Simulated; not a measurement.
# Hg2Cs2Y2Se6Tl, a composed functional: a self-consistent calculation at fixed positions

Program: an electronic-structure code (development build), plane waves with its own PAW datasets. The cell is a crystal's, with a point defect. It was generated, and needn't be a real material.

## Input

Lengths are in Å, energies in eV and positions fractional. Keys for the starting density, mixing and convergence are left out.

```yaml
crystal:
  lattice:
    - [4.393855, 0.071923, -0.093848]
    - [2.062036, -7.984203, -0.013243]
    - [0.244411, 0.04677, -11.843509]
  atoms:
    - { symbol: Hg, position: [0.45389, 0.089405, 0.751981] }
    - { symbol: Hg, position: [0.54118, 0.913157, 0.248211] }
    - { symbol: Cs, position: [0.749807, 0.509492, 0.744091] }
    - { symbol: Cs, position: [0.266112, 0.476992, 0.244399] }
    - { symbol: "Y", position: [0.996767, 0.009836, 0.003789] }
    - { symbol: "Y", position: [0.015799, 0.002888, 0.501025] }
    - { symbol: Se, position: [0.365039, 0.248231, 0.951892] }
    - { symbol: Se, position: [0.627966, 0.759481, 0.463993] }
    - { symbol: Se, position: [0.610708, 0.748801, 0.040211] }
    - { symbol: Se, position: [0.389134, 0.245278, 0.540908] }
    - { symbol: Se, position: [0.052944, 0.878149, 0.749424] }
    - { symbol: Se, position: [0.95029, 0.127169, 0.24955] }
    - { symbol: Tl, position: [0.486426, 0.835582, 0.883384] }
kpoints:
  mp_grid: { grid: [4, 3, 2], shift: [0.5, 0.5, 0.5] }
magnetization:
  spin_polarized: false
scf:
  occupations: { method: fermi_dirac }
  lower_state_search: "off"
hamiltonian:
  pseudopotentials: { kind: paw }
  xc: { exchange: r2scan, correlation: pbesol }
total_charge: -1
basis:
  ecutwfc: 500
```

## Result

- Free energy: -91186.1359 eV per cell, -7014.3181 eV per atom (its zero depends on the PAW datasets)
- Energy extrapolated to zero smearing: -91186.0582 eV per cell
- Valence electrons: 190
- k-points at the start of the run: 12
- Spin: not polarised

Electrons near each atom are the smooth valence density's integral over a sphere (radii in Å: Hg 1.40, Cs 1.40, Y 1.40, Se 1.40, Tl 1.40). The spheres may overlap, only waves up to 11 Å⁻¹ are summed, and the values aren't ionic charges.

| Atom | Electrons |
|---|---|
| Hg 1 | 18.74 |
| Hg 2 | 18.61 |
| Cs 3 | 6.73 |
| Cs 4 | 6.69 |
| Y 5 | 8.89 |
| Y 6 | 8.64 |
| Se 7 | 15.11 |
| Se 8 | 15.06 |
| Se 9 | 15.73 |
| Se 10 | 15.07 |
| Se 11 | 15.26 |
| Se 12 | 15.09 |
| Tl 13 | 12.23 |

Long-wave Fourier components of the smooth valence density, as its integral over the cell times exp(-iG·r), in electrons:

| h k l | d, Å | Re | Im |
|---|---|---|---|
| 0 0 1 | 11.835 | 9.26 | 9.23 |
| 0 1 0 | 8.017 | 64.6 | 7.97 |
| 0 1 -1 | 6.659 | -1.97 | 2.84 |
| 0 1 1 | 6.616 | 8.86 | 10.3 |
| 0 0 2 | 5.918 | -8.32 | 9.55 |
| 0 1 -2 | 4.777 | -13.0 | -3.26 |
| 0 1 2 | 4.745 | -25.7 | 7.77 |
| 1 0 0 | 4.269 | -38.8 | -2.40 |
| 1 1 0 | 4.198 | -33.9 | -10.5 |
| 1 0 1 | 4.072 | 10.3 | -8.68 |
| 0 2 0 | 4.008 | -19.1 | 7.60 |
| 1 1 1 | 4.005 | -16.8 | -11.3 |
| 1 0 -1 | 3.963 | -22.7 | 3.69 |
| 0 0 3 | 3.945 | -8.23 | 9.11 |

This state isn't known to be the ground state.
